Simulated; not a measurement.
# Sr2ZnN2, r2SCAN: a self-consistent calculation at fixed positions

Program: an electronic-structure code (development build), plane waves with its own PAW datasets. The cell is a known structure type with other elements put in, then strained and with its atoms displaced. It was generated, and needn't be a real material.

## Input

Lengths are in Å, energies in eV and positions fractional. Keys for the starting density, mixing and convergence are left out.

```yaml
crystal:
  lattice:
    - [0.017192, 4.023489, -0.018051]
    - [3.998678, 0.017192, -0.021624]
    - [2.04193, 2.048719, -6.38392]
  atoms:
    - { symbol: Sr, position: [0.398044, 0.376186, 0.279652] }
    - { symbol: Sr, position: [0.689147, 0.669562, 0.688879] }
    - { symbol: Zn, position: [0.00013, 0.017072, 0.983958] }
    - { symbol: "N", position: [0.125554, 0.17452, 0.702433] }
    - { symbol: "N", position: [0.873579, 0.862587, 0.298577] }
kpoints:
  mp_grid: { grid: [5, 5, 3], shift: [0.5, 0.5, 0.0] }
magnetization:
  spin_polarized: false
scf:
  occupations: { method: fermi_dirac }
  lower_state_search: "off"
hamiltonian:
  pseudopotentials: { kind: paw }
  xc: r2scan
basis:
  ecutwfc: 500
```

## Result

- Free energy: -11208.5385 eV per cell, -2241.7077 eV per atom (its zero depends on the PAW datasets)
- Energy extrapolated to zero smearing: -11208.5380 eV per cell
- Valence electrons: 42
- k-points at the start of the run: 38
- Spin: not polarised

Electrons near each atom are the smooth valence density's integral over a sphere (radii in Å: Sr 1.40, Zn 1.40, N 1.02). The spheres may overlap, only waves up to 11 Å⁻¹ are summed, and the values aren't ionic charges.

| Atom | Electrons |
|---|---|
| Sr 1 | 8.02 |
| Sr 2 | 8.07 |
| Zn 3 | 11.83 |
| N 4 | 4.76 |
| N 5 | 4.66 |

Long-wave Fourier components of the smooth valence density, as the integral over the cell of the density times exp(-iG·r), in electrons:

| h k l | d, Å | Re | Im |
|---|---|---|---|
| 0 0 1 | 6.364 | 3.35 | 0.64 |
| 1 0 1 | 3.846 | 6.49 | 2.14 |
| 1 0 0 | 3.826 | 8.41 | 1.99 |
| 0 1 1 | 3.826 | 7.65 | -0.39 |
| 0 1 0 | 3.803 | 6.96 | -0.51 |
| 0 0 2 | 3.182 | -6.11 | 0.13 |
| 1 0 2 | 2.932 | 9.90 | 1.04 |
| 0 1 2 | 2.925 | 10.4 | 2.02 |
| 1 0 -1 | 2.906 | 9.97 | -3.91 |
| 0 1 -1 | 2.894 | 9.72 | -2.97 |
| 1 1 1 | 2.848 | 22.9 | -3.52 |
| 1 -1 0 | 2.824 | 23.0 | 0.54 |
| 1 1 2 | 2.613 | 3.03 | 1.53 |
| 1 1 0 | 2.586 | 4.58 | 0.09 |

This state isn't known to be the ground state.
